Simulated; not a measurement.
# Eu, r2SCAN: a self-consistent calculation at fixed positions

Program: an electronic-structure code (development build), plane waves with its own PAW datasets. The cell is a known structure type with other elements put in, at an estimated volume. It was generated, and needn't be a real material.

## Input

Lengths are in Å, energies in eV and positions fractional. Keys for the starting density, mixing and convergence are left out.

```yaml
crystal:
  lattice:
    - [0.0, 2.984265, 2.984265]
    - [2.984265, 0.0, 2.984265]
    - [2.984265, 2.984265, 0.0]
  atoms:
    - { symbol: Eu, position: [0.0, 0.0, 0.0] }
kpoints:
  mp_grid: { grid: [5, 5, 5], shift: [0.0, 0.0, 0.0] }
magnetization:
  spin_polarized: false
scf:
  occupations: { method: cold, width: 0.0473 }
  lower_state_search: "off"
hamiltonian:
  pseudopotentials: { kind: paw }
  xc: r2scan
basis:
  ecutwfc: 500
```

## Result

- Free energy: -8771.9802 eV per cell, -8771.9802 eV per atom (its zero depends on the PAW datasets)
- Energy extrapolated to zero smearing: -8771.9775 eV per cell
- Valence electrons: 17
- k-points at the start of the run: 10
- Spin: not polarised

Electrons near each atom are the smooth valence density's integral over a sphere (radii in Å: Eu 1.40). The spheres may overlap, only waves up to 11 Å⁻¹ are summed, and the values aren't ionic charges.

| Atom | Electrons |
|---|---|
| Eu 1 | 14.56 |

Long-wave Fourier components of the smooth valence density, as its integral over the cell times exp(-iG·r), in electrons:

| h k l | d, Å | Re | Im |
|---|---|---|---|
| 0 1 0 | 3.446 | 10.6 | 0.00 |
| 1 0 0 | 3.446 | 10.6 | 0.00 |
| 0 0 1 | 3.446 | 10.6 | 0.00 |
| 1 1 1 | 3.446 | 10.6 | 0.00 |
| 0 1 1 | 2.984 | 9.62 | 0.00 |
| 1 0 1 | 2.984 | 9.62 | 0.00 |
| 1 1 0 | 2.984 | 9.62 | 0.00 |
| 1 -1 0 | 2.110 | 6.54 | 0.00 |
| 0 1 -1 | 2.110 | 6.54 | 0.00 |
| 1 0 -1 | 2.110 | 6.54 | 0.00 |
| 1 2 1 | 2.110 | 6.54 | 0.00 |
| 2 1 1 | 2.110 | 6.54 | 0.00 |
| 1 1 2 | 2.110 | 6.54 | 0.00 |
| 1 -1 1 | 1.800 | 4.97 | 0.00 |

A later search on this cell and these settings reached a state 212 meV per atom lower, so the state above isn't the ground state.
